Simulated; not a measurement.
# Ba2PdO3, r2SCAN +U: a self-consistent calculation at fixed positions

Program: an electronic-structure code (development build), plane waves with its own PAW datasets. The cell is strained, with displaced atoms. It was generated, and needn't be a real material.

## Input

Lengths are in Å, energies in eV and positions fractional. Keys for the starting density, mixing and convergence are left out.

```yaml
crystal:
  lattice:
    - [0.065241, -0.011156, 3.943012]
    - [0.024295, -4.062688, 0.011865]
    - [6.583584, 1.997219, -1.864047]
  atoms:
    - { symbol: Ba, position: [0.404417, 0.345505, 0.68929] }
    - { symbol: Ba, position: [0.642792, 0.628632, 0.279296] }
    - { symbol: Pd, position: [0.01366, 0.02309, 0.005337] }
    - { symbol: O, position: [0.022753, 0.522961, 0.001386] }
    - { symbol: O, position: [0.148725, 0.139538, 0.315353] }
    - { symbol: O, position: [0.840086, 0.86074, 0.687485] }
kpoints:
  mp_grid: { grid: [5, 5, 3], shift: [0.5, 0.0, 0.5] }
magnetization:
  spin_polarized: true
scf:
  occupations: { method: cold, width: 0.0645 }
hamiltonian:
  pseudopotentials: { kind: paw }
  xc: r2scan
  hubbard:
    projectors: all-electron-ortho-atomic
    sites:
      - { species: Pd, l: d, u_eff: 3.29 }
      - { species: O, l: p, u_eff: 0.0 }
    v: [{ species: [Pd, O], l: [d, p], v: 1.33, r_cut: 2.429 }]
basis:
  ecutwfc: 500
```

## Result

- Free energy: -20625.0342 eV per cell, -3437.5057 eV per atom (its zero depends on the PAW datasets)
- Energy extrapolated to zero smearing: -20625.0342 eV per cell
- Valence electrons: 56
- k-points at the start of the run: 38
- Spin: collinear, with every site's spin moment under 0.01 μB

Electrons near each atom are the smooth valence density's integral over a sphere (radii in Å: Ba 1.40, Pd 1.40, O 0.95). The spheres may overlap, only waves up to 11 Å⁻¹ are summed, and the values aren't ionic charges.

| Atom | Electrons |
|---|---|
| Ba 1 | 7.42 |
| Ba 2 | 7.41 |
| Pd 3 | 17.52 |
| O 4 | 5.70 |
| O 5 | 5.65 |
| O 6 | 5.62 |

Long-wave Fourier components of the smooth valence density, as its integral over the cell times exp(-iG·r), in electrons:

| h k l | d, Å | Re | Im |
|---|---|---|---|
| 0 0 1 | 6.625 | 13.2 | -0.95 |
| 0 1 0 | 3.897 | 8.67 | -1.76 |
| 0 1 -1 | 3.871 | 7.38 | -0.69 |
| 1 0 0 | 3.813 | 17.2 | -0.61 |
| 1 0 -1 | 3.744 | 19.7 | -0.06 |
| 0 0 2 | 3.313 | 3.66 | -2.18 |
| 0 1 1 | 3.008 | 4.45 | -0.16 |
| 1 0 1 | 2.991 | 12.8 | -2.58 |
| 0 1 -2 | 2.973 | 4.36 | -1.23 |
| 1 0 -2 | 2.893 | 12.7 | -3.35 |
| 1 1 -1 | 2.837 | 21.3 | -1.58 |
| 1 -1 0 | 2.821 | 21.2 | -0.40 |
| 1 1 0 | 2.639 | 3.45 | -1.24 |
| 1 -1 1 | 2.611 | 1.46 | 0.29 |

This state isn't known to be the ground state.
